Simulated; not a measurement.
# S8Au5Tl, PBE: a self-consistent calculation at fixed positions

Program: an electronic-structure code (development build), plane waves with its own PAW datasets. The cell is a crystal's, with a point defect. It was generated, and needn't be a real material.

## Input

Lengths are in Å, energies in eV and positions fractional. Keys for the starting density, mixing and convergence are left out.

```yaml
crystal:
  lattice:
    - [-0.060659, 3.421434, -0.020683]
    - [8.704047, -1.871184, -0.023658]
    - [2.070657, 0.014093, -8.799299]
  atoms:
    - { symbol: S, position: [0.268098, 0.527138, 0.673349] }
    - { symbol: Au, position: [0.787916, 0.477419, 0.341904] }
    - { symbol: Tl, position: [0.99635, 0.014653, 0.997781] }
    - { symbol: S, position: [0.504402, 0.991584, 0.503133] }
    - { symbol: Au, position: [0.185255, 0.301356, 0.513006] }
    - { symbol: Au, position: [0.900592, 0.692922, 0.492257] }
    - { symbol: S, position: [0.594598, 0.166508, 0.703572] }
    - { symbol: S, position: [0.434953, 0.82648, 0.333459] }
    - { symbol: S, position: [0.723094, 0.308595, 0.003105] }
    - { symbol: S, position: [0.388862, 0.69455, 0.998344] }
    - { symbol: Au, position: [0.791018, 0.577928, 0.85525] }
    - { symbol: Au, position: [0.227656, 0.413318, 0.148905] }
    - { symbol: S, position: [0.952275, 0.858743, 0.670284] }
    - { symbol: S, position: [0.074916, 0.148406, 0.317631] }
kpoints:
  mp_grid: { grid: [5, 2, 2], shift: [0.0, 0.5, 0.5] }
magnetization:
  spin_polarized: false
scf:
  occupations: { method: fermi_dirac }
  lower_state_search: "off"
hamiltonian:
  pseudopotentials: { kind: paw }
  xc: pbe
basis:
  ecutwfc: 420
```

## Result

- Free energy: -84400.9439 eV per cell, -6028.6388 eV per atom (its zero depends on the PAW datasets)
- Energy extrapolated to zero smearing: -84400.8134 eV per cell
- Valence electrons: 156
- k-points at the start of the run: 10
- Spin: not polarised

Electrons near each atom are the smooth valence density's integral over a sphere (radii in Å: S 1.32, Au 1.40, Tl 1.40). The spheres may overlap, only waves up to 11 Å⁻¹ are summed, and the values aren't ionic charges.

| Atom | Electrons |
|---|---|
| S 1 | 5.35 |
| Au 2 | 18.11 |
| Tl 3 | 11.16 |
| S 4 | 5.25 |
| Au 5 | 18.03 |
| Au 6 | 18.21 |
| S 7 | 5.19 |
| S 8 | 5.43 |
| S 9 | 5.39 |
| S 10 | 5.27 |
| Au 11 | 18.02 |
| Au 12 | 18.12 |
| S 13 | 5.34 |
| S 14 | 5.28 |

Long-wave Fourier components of the smooth valence density, as its integral over the cell times exp(-iG·r), in electrons:

| h k l | d, Å | Re | Im |
|---|---|---|---|
| 0 0 1 | 8.791 | -18.0 | -9.29 |
| 0 1 0 | 8.431 | -40.4 | -3.51 |
| 0 1 1 | 6.947 | -10.4 | 8.64 |
| 0 1 -1 | 5.480 | 15.6 | -11.3 |
| 0 0 2 | 4.395 | 24.2 | 10.5 |
| 0 1 2 | 4.333 | -5.30 | -8.33 |
| 0 2 0 | 4.215 | 10.7 | 1.54 |
| 0 2 1 | 4.202 | 46.7 | -10.8 |
| 0 1 -2 | 3.571 | 22.8 | 11.1 |
| 0 2 -1 | 3.497 | 1.64 | 3.91 |
| 0 2 2 | 3.474 | -0.62 | 8.25 |
| 1 -1 0 | 3.376 | 17.0 | -10.7 |
| 1 0 0 | 3.327 | 25.1 | 6.19 |
| 1 -1 -1 | 3.189 | -9.22 | 7.56 |

This state isn't known to be the ground state.
